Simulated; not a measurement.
# CoW2B2CdNi3N, r2SCAN: a self-consistent calculation at fixed positions

Program: an electronic-structure code (development build), plane waves with its own PAW datasets. The cell is a stack of two films. It was generated, and needn't be a real material.

## Input

Lengths are in Å, energies in eV and positions fractional. Keys for the starting density, mixing and convergence are left out.

```yaml
crystal:
  lattice:
    - [3.512967, 0.048224, 0.035526]
    - [0.849635, 3.961906, -0.109836]
    - [0.083663, -0.242008, 8.283756]
  atoms:
    - { symbol: Co, position: [0.114651, 0.221768, 0.218157] }
    - { symbol: W, position: [0.780024, 0.825023, 0.093756] }
    - { symbol: W, position: [0.402755, 0.635572, 0.366871] }
    - { symbol: B, position: [0.644962, 0.029444, 0.340056] }
    - { symbol: B, position: [0.501537, 0.34697, 0.097238] }
    - { symbol: Cd, position: [0.935405, 0.631452, 0.619505] }
    - { symbol: Ni, position: [0.276426, 0.587625, 0.865672] }
    - { symbol: Ni, position: [0.251594, 0.066687, 0.61414] }
    - { symbol: Ni, position: [0.800439, 0.079553, 0.854995] }
    - { symbol: "N", position: [0.305856, 0.037491, 0.82323] }
kpoints:
  mp_grid: { grid: [5, 5, 2], shift: [0.5, 0.5, 0.0] }
magnetization:
  spin_polarized: false
scf:
  occupations: { method: fermi_dirac }
  lower_state_search: "off"
hamiltonian:
  pseudopotentials: { kind: paw }
  xc: r2scan
basis:
  ecutwfc: 500
```

## Result

- Free energy: -52422.0285 eV per cell, -5242.2028 eV per atom (its zero depends on the PAW datasets)
- Energy extrapolated to zero smearing: -52421.9300 eV per cell
- Valence electrons: 130
- k-points at the start of the run: 26
- Spin: not polarised

Electrons near each atom are the smooth valence density's integral over a sphere (radii in Å: Co 1.39, W 1.40, B 1.15, Cd 1.40, Ni 1.38, N 1.02). The spheres may overlap, only waves up to 11 Å⁻¹ are summed, and the values aren't ionic charges.

| Atom | Electrons |
|---|---|
| Co 1 | 17.60 |
| W 2 | 12.78 |
| W 3 | 12.70 |
| B 4 | 3.17 |
| B 5 | 3.22 |
| Cd 6 | 19.34 |
| Ni 7 | 18.19 |
| Ni 8 | 18.47 |
| Ni 9 | 19.02 |
| N 10 | 5.23 |

Long-wave Fourier components of the smooth valence density, as its integral over the cell times exp(-iG·r), in electrons:

| h k l | d, Å | Re | Im |
|---|---|---|---|
| 0 0 1 | 8.271 | 3.42 | 18.6 |
| 0 0 2 | 4.136 | -15.5 | -2.82 |
| 0 1 0 | 3.945 | 8.87 | 4.74 |
| 0 1 -1 | 3.646 | 12.5 | -9.68 |
| 0 1 1 | 3.481 | -3.81 | 0.05 |
| 1 0 0 | 3.423 | 16.2 | -16.7 |
| 1 0 1 | 3.200 | -0.19 | 16.6 |
| 1 0 -1 | 3.127 | -3.63 | 5.60 |
| 0 1 -2 | 2.943 | -2.53 | 21.4 |
| 1 1 0 | 2.931 | -5.91 | 4.01 |
| 1 1 -1 | 2.777 | 29.9 | 13.4 |
| 0 1 2 | 2.773 | -4.52 | 6.40 |
| 0 0 3 | 2.757 | -12.5 | 31.2 |
| 1 1 1 | 2.749 | -1.09 | 24.0 |

This state isn't known to be the ground state.
